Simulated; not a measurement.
# Mo2O4, PBE0: a self-consistent calculation at fixed positions

Program: an electronic-structure code (development build), plane waves with its own PAW datasets. The cell is strained, with displaced atoms. It was generated, and needn't be a real material.

## Input

Lengths are in Å, energies in eV and positions fractional. Keys for the starting density, mixing and convergence are left out.

```yaml
crystal:
  lattice:
    - [4.841188, -0.086762, 0.071936]
    - [-0.086762, 4.909345, 0.011255]
    - [0.041755, 0.006533, 2.786984]
  atoms:
    - { symbol: Mo, position: [0.001417, 0.006775, 0.006606], spin: 2.0 }
    - { symbol: Mo, position: [0.489331, 0.506505, 0.497376], spin: 2.0 }
    - { symbol: O, position: [0.280894, 0.293969, 0.996718] }
    - { symbol: O, position: [0.201654, 0.818178, 0.53127] }
    - { symbol: O, position: [0.702722, 0.707718, 0.957873] }
    - { symbol: O, position: [0.807184, 0.193046, 0.529713] }
kpoints:
  mp_grid: { grid: [4, 4, 6], shift: [0, 0, 0] }
magnetization:
  spin_polarized: true
scf:
  occupations: { method: fermi_dirac }
hamiltonian:
  pseudopotentials: { kind: paw }
  xc: pbe0
basis:
  ecutwfc: 420
```

## Result

- Free energy: -12184.0475 eV per cell, -2030.6746 eV per atom (its zero depends on the PAW datasets)
- Energy extrapolated to zero smearing: -12184.0445 eV per cell
- Valence electrons: 52
- k-points at the start of the run: 52
- Spin: collinear
- Total spin moment of the cell: about -1.0 μB

Electrons near each atom are the smooth valence density's integral over a sphere (radii in Å: Mo 1.40, O 0.95). The spheres may overlap, only waves up to 11 Å⁻¹ are summed, and the values aren't ionic charges. The spin moments are the program's own, from other spheres that don't overlap.

| Atom | Electrons | Spin moment, μB |
|---|---|---|
| Mo 1 | 13.66 | 0.17 |
| Mo 2 | 13.15 | -0.70 |
| O 3 | 5.89 | -0.01 |
| O 4 | 5.85 | 0.00 |
| O 5 | 5.85 | -0.01 |
| O 6 | 5.84 | 0.00 |

Long-wave Fourier components of the smooth valence density, as the integral over the cell of the density times exp(-iG·r), in electrons:

| h k l | d, Å | Re | Im |
|---|---|---|---|
| 0 1 0 | 4.907 | 1.18 | -0.14 |
| 1 0 0 | 4.837 | 0.86 | -1.03 |
| 1 -1 0 | 3.508 | 19.7 | 1.74 |
| 1 1 0 | 3.385 | 18.1 | -1.23 |
| 0 0 1 | 2.786 | 0.05 | 2.47 |
| 0 2 0 | 2.454 | 0.03 | -0.57 |
| 1 0 1 | 2.446 | 6.74 | 0.19 |
| 0 1 1 | 2.428 | 5.97 | -0.39 |
| 2 0 0 | 2.419 | -0.76 | 0.34 |
| 0 1 -1 | 2.417 | 7.73 | -0.63 |
| 1 0 -1 | 2.384 | 8.15 | 0.15 |
| 1 -2 0 | 2.220 | -8.42 | -0.77 |
| 1 -1 1 | 2.201 | 11.7 | -0.27 |
| 2 -1 0 | 2.201 | -7.56 | -0.84 |

This state isn't known to be the ground state.
